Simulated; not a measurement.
# Al2Sn2Na3, a composed functional: a self-consistent calculation at fixed positions

Program: an electronic-structure code (development build), plane waves with its own PAW datasets. The cell is a slab in vacuum. It was generated, and needn't be a real material.

## Input

Lengths are in Å, energies in eV and positions fractional. Keys for the starting density, mixing and convergence are left out.

```yaml
crystal:
  lattice:
    - [4.732128, 0.0, 0.0]
    - [-2.401616, -9.583698, 0.0]
    - [0.0, 0.0, 20.44498579]
  atoms:
    - { symbol: Al, position: [0.461878, 0.89788, 0.48066112] }
    - { symbol: Al, position: [0.507302, 0.118741, 0.45047006] }
    - { symbol: Sn, position: [0.399246, 0.780529, 0.58425014] }
    - { symbol: Sn, position: [0.667384, 0.311886, 0.53007445] }
    - { symbol: Na, position: [0.0308, 0.056105, 0.55080421] }
    - { symbol: Na, position: [0.207279, 0.367899, 0.41574986] }
    - { symbol: Na, position: [0.814554, 0.662088, 0.50086402] }
kpoints:
  mp_grid: { grid: [4, 2, 1], shift: [0.0, 0.0, 0.0] }
magnetization:
  spin_polarized: false
scf:
  occupations: { method: cold, width: 0.044 }
  lower_state_search: "off"
hamiltonian:
  pseudopotentials: { kind: paw }
  xc: { exchange: r2scan, correlation: pbe }
efield:
  axis: 3
  dipole_correction: true
  amplitude: -0.221
basis:
  ecutwfc: 500
```

## Result

- Free energy: -17618.8447 eV per cell, -2516.9778 eV per atom (its zero depends on the PAW datasets)
- Energy extrapolated to zero smearing: -17618.8437 eV per cell
- Valence electrons: 61
- k-points at the start of the run: 6
- Spin: not polarised

Electrons near each atom are the smooth valence density's integral over a sphere (radii in Å: Al 1.40, Sn 1.40, Na 1.40). The spheres may overlap, only waves up to 11 Å⁻¹ are summed, and the values aren't ionic charges.

| Atom | Electrons |
|---|---|
| Al 1 | 2.22 |
| Al 2 | 2.14 |
| Sn 3 | 12.22 |
| Sn 4 | 12.19 |
| Na 5 | 8.22 |
| Na 6 | 8.15 |
| Na 7 | 8.23 |

Long-wave Fourier components of the smooth valence density, as its integral over the cell times exp(-iG·r), in electrons:

| h k l | d, Å | Re | Im |
|---|---|---|---|
| 0 0 1 | 20.445 | -56.2 | 6.85 |
| 0 0 2 | 10.223 | 43.5 | -12.2 |
| 0 1 0 | 9.584 | -0.67 | -1.36 |
| 0 1 1 | 8.678 | -6.08 | 6.55 |
| 0 1 -1 | 8.678 | 7.57 | -2.79 |
| 0 1 2 | 6.992 | 9.78 | -11.1 |
| 0 1 -2 | 6.992 | -11.7 | 5.08 |
| 0 0 3 | 6.815 | -26.8 | 15.1 |
| 0 1 3 | 5.554 | -8.83 | 13.4 |
| 0 1 -3 | 5.554 | 11.4 | -5.59 |
| 0 0 4 | 5.111 | 10.9 | -15.9 |
| 0 2 0 | 4.792 | -15.8 | 7.73 |
| 0 2 1 | 4.665 | 16.0 | -10.7 |
| 0 2 -1 | 4.665 | 12.7 | -1.71 |

This state isn't known to be the ground state.
